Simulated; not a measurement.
# ONaRh4, PBE with spin-orbit coupling: a self-consistent calculation at fixed positions

Program: an electronic-structure code (development build), plane waves with its own PAW datasets. The cell is a known structure type with other elements put in, at an estimated volume. It was generated, and needn't be a real material.

## Input

Lengths are in Å, energies in eV and positions fractional. Keys for the starting density, mixing and convergence are left out.

```yaml
crystal:
  lattice:
    - [1.991694, 3.44971, 0.0]
    - [-1.991694, 3.44971, 0.0]
    - [0.0, -2.299807, 5.930421]
  atoms:
    - { symbol: O, position: [0.0, 0.0, 0.0] }
    - { symbol: Na, position: [0.5, 0.5, 0.5] }
    - { symbol: Rh, position: [0.1069, 0.1069, 0.3207], spin: 1, spin_axis: [0.0, -0.36156, 0.93235] }
    - { symbol: Rh, position: [0.8931, 0.8931, 0.6793], spin: 1, spin_axis: [0.0, -0.36156, 0.93235] }
    - { symbol: Rh, position: [0.3488, 0.3488, 0.0464], spin: 1, spin_axis: [0.0, -0.36156, 0.93235] }
    - { symbol: Rh, position: [0.6512, 0.6512, 0.9536], spin: 1, spin_axis: [0.0, -0.36156, 0.93235] }
kpoints:
  mp_grid: { grid: [5, 5, 3], shift: [0.5, 0.5, 0.5] }
magnetization:
  noncollinear: true
  spin_orbit: true
scf:
  occupations: { method: fermi_dirac }
hamiltonian:
  pseudopotentials: { kind: paw_fr }
  xc: pbe
basis:
  ecutwfc: 420
```

## Result

- Free energy: -27664.6900 eV per cell, -4610.7817 eV per atom (its zero depends on the PAW datasets)
- Energy extrapolated to zero smearing: -27664.6018 eV per cell
- Valence electrons: 83
- k-points at the start of the run: 24
- Spin: spinor wavefunctions, with every site's spin moment under 0.01 μB

Electrons near each atom are the smooth valence density's integral over a sphere (radii in Å: O 0.95, Na 1.40, Rh 1.40). The spheres may overlap, only waves up to 11 Å⁻¹ are summed, and the values aren't ionic charges.

| Atom | Electrons |
|---|---|
| O 1 | 5.77 |
| Na 2 | 9.13 |
| Rh 3 | 16.35 |
| Rh 4 | 16.35 |
| Rh 5 | 16.60 |
| Rh 6 | 16.60 |

Long-wave Fourier components of the smooth valence density, as its integral over the cell times exp(-iG·r), in electrons:

| h k l | d, Å | Re | Im |
|---|---|---|---|
| 0 0 1 | 5.930 | 12.9 | 0.00 |
| 0 1 0 | 3.387 | 2.23 | 0.00 |
| 1 0 0 | 3.387 | 2.23 | 0.00 |
| 1 1 -1 | 3.387 | 2.23 | 0.00 |
| 0 1 -1 | 3.216 | 9.08 | 0.00 |
| 1 0 -1 | 3.216 | 9.08 | 0.00 |
| 1 1 0 | 3.216 | 9.08 | 0.00 |
| 0 0 2 | 2.965 | 14.9 | 0.00 |
| 0 1 1 | 2.726 | -22.7 | 0.00 |
| 1 0 1 | 2.726 | -22.7 | 0.00 |
| 1 1 -2 | 2.726 | -22.7 | 0.00 |
| 0 1 -2 | 2.477 | -20.4 | 0.00 |
| 1 0 -2 | 2.477 | -20.4 | 0.00 |
| 1 1 1 | 2.477 | -20.4 | 0.00 |

This state isn't known to be the ground state.
